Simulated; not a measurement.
# P2I4, r2SCAN with spin-orbit coupling: a self-consistent calculation at fixed positions

Program: an electronic-structure code (development build), plane waves with its own PAW datasets. The cell is a known structure type with other elements put in, at an estimated volume. It was generated, and needn't be a real material.

## Input

Lengths are in Å, energies in eV and positions fractional. Keys for the starting density, mixing and convergence are left out.

```yaml
crystal:
  lattice:
    - [4.181014, 0.0, 0.0]
    - [-2.090507, 3.620867, 0.0]
    - [0.0, 0.0, 13.479826]
  atoms:
    - { symbol: P, position: [0.33333, 0.66667, 0.0] }
    - { symbol: P, position: [0.66666, 0.33333, 0.5] }
    - { symbol: I, position: [0.33333, 0.66667, 0.375] }
    - { symbol: I, position: [0.66666, 0.33333, 0.875] }
    - { symbol: I, position: [0.0, 0.0, 0.625] }
    - { symbol: I, position: [0.0, 0.0, 0.125] }
kpoints:
  mp_grid: { grid: [5, 5, 2], shift: [0.0, 0.0, 0.0] }
magnetization:
  noncollinear: true
  spin_orbit: true
scf:
  occupations: { method: fermi_dirac, width: 0.0625 }
hamiltonian:
  pseudopotentials: { kind: paw_fr }
  xc: r2scan
basis:
  ecutwfc: 500
```

## Result

- Free energy: -31579.1544 eV per cell, -5263.1924 eV per atom (its zero depends on the PAW datasets)
- Energy extrapolated to zero smearing: -31579.1052 eV per cell
- Valence electrons: 78
- k-points at the start of the run: 10
- Spin: spinor wavefunctions, with every site's spin moment under 0.01 μB

Electrons near each atom are the smooth valence density's integral over a sphere (radii in Å: P 1.39, I 1.40). The spheres may overlap, only waves up to 11 Å⁻¹ are summed, and the values aren't ionic charges.

| Atom | Electrons |
|---|---|
| P 1 | 3.95 |
| P 2 | 3.95 |
| I 3 | 14.98 |
| I 4 | 14.98 |
| I 5 | 14.98 |
| I 6 | 14.98 |

Long-wave Fourier components of the smooth valence density, as its integral over the cell times exp(-iG·r), in electrons:

| h k l | d, Å | Re | Im |
|---|---|---|---|
| 0 0 2 | 6.740 | 7.98 | 0.00 |
| 0 1 0 | 3.621 | 9.29 | 0.00 |
| 1 0 0 | 3.621 | 9.29 | 0.00 |
| 1 -1 0 | 3.621 | 9.29 | 0.00 |
| 0 1 1 | 3.497 | 13.9 | -10.1 |
| 0 1 -1 | 3.497 | -13.9 | -10.1 |
| 1 0 1 | 3.497 | -13.9 | 10.1 |
| 1 0 -1 | 3.497 | 13.9 | 10.1 |
| 1 -1 1 | 3.497 | 13.9 | -10.1 |
| 1 -1 -1 | 3.497 | -13.9 | -10.1 |
| 0 0 4 | 3.370 | -40.0 | 0.00 |
| 0 1 2 | 3.190 | -1.86 | -31.8 |
| 0 1 -2 | 3.190 | -1.86 | 31.8 |
| 1 0 2 | 3.190 | -1.86 | -31.8 |

A later search on this cell and these settings reached a lower state, so the state above isn't the ground state.
